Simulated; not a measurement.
# Cu2Cd4P6Ca4, a composed functional: a self-consistent calculation at fixed positions

Program: an electronic-structure code (development build), plane waves with its own PAW datasets. The cell is a crystal's, with a point defect. It was generated, and needn't be a real material.

## Input

Lengths are in Å, energies in eV and positions fractional. Keys for the starting density, mixing and convergence are left out.

```yaml
crystal:
  lattice:
    - [2.147903, 3.748332, -0.051459]
    - [-2.052799, 3.693424, -0.008084]
    - [-0.230011, -0.1823, 22.792574]
  atoms:
    - { symbol: Cu, position: [0.339385, 0.346079, 0.5518] }
    - { symbol: Cd, position: [0.72095, 0.692113, 0.038954] }
    - { symbol: Cd, position: [0.259921, 0.446384, 0.962725] }
    - { symbol: Cd, position: [0.645225, 0.716485, 0.461511] }
    - { symbol: P, position: [0.373346, 0.306239, 0.75215] }
    - { symbol: P, position: [0.672924, 0.664067, 0.248547] }
    - { symbol: Ca, position: [0.942006, 0.083454, 0.657122] }
    - { symbol: Ca, position: [0.03884, 0.017155, 0.144707] }
    - { symbol: Ca, position: [0.974508, 0.934418, 0.84397] }
    - { symbol: Ca, position: [0.065464, 0.030155, 0.351988] }
    - { symbol: P, position: [0.314649, 0.369447, 0.073659] }
    - { symbol: P, position: [0.690874, 0.63946, 0.587079] }
    - { symbol: P, position: [0.33509, 0.302635, 0.428225] }
    - { symbol: P, position: [0.630965, 0.699779, 0.933308] }
    - { symbol: Cd, position: [0.335303, 0.359242, 0.253552] }
    - { symbol: Cu, position: [0.658587, 0.751304, 0.741361] }
kpoints:
  mp_grid: { grid: [5, 5, 1], shift: [0.0, 0.0, 0.5] }
magnetization:
  spin_polarized: false
scf:
  occupations: { method: fermi_dirac, width: 0.0104 }
  lower_state_search: "off"
hamiltonian:
  pseudopotentials: { kind: paw }
  xc:
    exchange: { pbe: { weight: 1.0, kappa: 1.196, mu: 0.2264 } }
    correlation: { pbe: { weight: 1.0, beta: 0.0639 } }
total_charge: -2
basis:
  ecutwfc: 420
```

## Result

- Free energy: -58162.5191 eV per cell, -3635.1574 eV per atom (its zero depends on the PAW datasets)
- Energy extrapolated to zero smearing: -58162.5176 eV per cell
- Valence electrons: 190
- k-points at the start of the run: 13
- Spin: not polarised

Electrons near each atom are the smooth valence density's integral over a sphere (radii in Å: Cu 1.40, Cd 1.40, P 1.39, Ca 1.40). The spheres may overlap, only waves up to 11 Å⁻¹ are summed, and the values aren't ionic charges.

| Atom | Electrons |
|---|---|
| Cu 1 | 18.35 |
| Cd 2 | 19.13 |
| Cd 3 | 19.08 |
| Cd 4 | 18.94 |
| P 5 | 4.79 |
| P 6 | 4.65 |
| Ca 7 | 8.55 |
| Ca 8 | 8.50 |
| Ca 9 | 8.42 |
| Ca 10 | 8.53 |
| P 11 | 4.81 |
| P 12 | 4.55 |
| P 13 | 4.75 |
| P 14 | 4.79 |
| Cd 15 | 19.07 |
| Cu 16 | 18.77 |

Long-wave Fourier components of the smooth valence density, as its integral over the cell times exp(-iG·r), in electrons:

| h k l | d, Å | Re | Im |
|---|---|---|---|
| 0 0 1 | 22.787 | 0.47 | 1.10 |
| 0 0 2 | 11.393 | 17.8 | -4.62 |
| 0 0 3 | 7.596 | 9.59 | -0.32 |
| 0 0 4 | 5.697 | 47.3 | -0.40 |
| 0 0 5 | 4.557 | 1.49 | 0.14 |
| 0 0 6 | 3.798 | -24.1 | -0.03 |
| 1 1 0 | 3.720 | -36.2 | 12.0 |
| 1 0 0 | 3.697 | -21.1 | -2.19 |
| 1 1 -1 | 3.680 | -2.45 | 12.3 |
| 1 0 -1 | 3.664 | 32.1 | 0.83 |
| 1 1 1 | 3.662 | 2.88 | 3.17 |
| 1 0 1 | 3.635 | -4.24 | -1.22 |
| 0 1 0 | 3.617 | -24.0 | 12.1 |
| 0 1 1 | 3.578 | -22.4 | 16.2 |

This state isn't known to be the ground state.
